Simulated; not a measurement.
# BiAs3B4La2, RPBE: a self-consistent calculation at fixed positions

Program: an electronic-structure code (development build), plane waves with its own PAW datasets. The cell is a crystal's, with a point defect. It was generated, and needn't be a real material.

## Input

Lengths are in Å, energies in eV and positions fractional. Keys for the starting density, mixing and convergence are left out.

```yaml
crystal:
  lattice:
    - [6.320759, 0.045576, 0.095753]
    - [0.045576, 5.840106, 0.065749]
    - [0.064172, 0.044064, 4.261031]
  atoms:
    - { symbol: Bi, position: [0.161292, 0.663761, 0.492135] }
    - { symbol: As, position: [0.33855, 0.170372, 0.49291] }
    - { symbol: As, position: [0.836862, 0.345017, 0.493937] }
    - { symbol: As, position: [0.659258, 0.83651, 0.501521] }
    - { symbol: B, position: [0.366265, 0.863735, 0.50528] }
    - { symbol: B, position: [0.137964, 0.35843, 0.491642] }
    - { symbol: B, position: [0.633118, 0.138299, 0.504104] }
    - { symbol: B, position: [0.857742, 0.642016, 0.50661] }
    - { symbol: La, position: [0.998995, 0.000553, 0.002376] }
    - { symbol: La, position: [0.486377, 0.505797, 0.998571] }
kpoints:
  mp_grid: { grid: [3, 3, 4], shift: [0.0, 0.5, 0.5] }
magnetization:
  spin_polarized: false
scf:
  occupations: { method: gaussian, width: 0.0288 }
  lower_state_search: "off"
hamiltonian:
  pseudopotentials: { kind: paw }
  xc: rpbe
basis:
  ecutwfc: 420
```

## Result

- Free energy: -40128.3934 eV per cell, -4012.8393 eV per atom (its zero depends on the PAW datasets)
- Energy extrapolated to zero smearing: -40128.3923 eV per cell
- Valence electrons: 94
- k-points at the start of the run: 18
- Spin: not polarised

Electrons near each atom are the smooth valence density's integral over a sphere (radii in Å: Bi 1.40, As 1.40, B 1.15, La 1.40). The spheres may overlap, only waves up to 11 Å⁻¹ are summed, and the values aren't ionic charges.

| Atom | Electrons |
|---|---|
| Bi 1 | 14.35 |
| As 2 | 15.46 |
| As 3 | 15.34 |
| As 4 | 15.47 |
| B 5 | 4.17 |
| B 6 | 4.31 |
| B 7 | 3.82 |
| B 8 | 4.23 |
| La 9 | 8.39 |
| La 10 | 8.40 |

Long-wave Fourier components of the smooth valence density, as its integral over the cell times exp(-iG·r), in electrons:

| h k l | d, Å | Re | Im |
|---|---|---|---|
| 1 0 0 | 6.318 | -0.82 | 0.01 |
| 0 1 0 | 5.839 | -0.49 | -0.41 |
| 1 1 0 | 4.319 | -5.21 | -0.90 |
| 0 0 1 | 4.259 | -42.3 | -1.34 |
| 1 -1 0 | 4.257 | -2.14 | 0.37 |
| 1 0 1 | 3.582 | 0.63 | -2.45 |
| 1 0 -1 | 3.483 | 1.97 | -1.54 |
| 0 1 1 | 3.476 | -0.78 | 1.93 |
| 0 1 -1 | 3.406 | 0.44 | 1.47 |
| 2 0 0 | 3.159 | -9.64 | 2.51 |
| 1 1 1 | 3.089 | 23.8 | 2.11 |
| 1 -1 1 | 3.018 | 18.6 | 1.39 |
| 1 -1 -1 | 3.004 | 19.2 | 0.42 |
| 1 1 -1 | 2.979 | 22.7 | 2.13 |

This state isn't known to be the ground state.
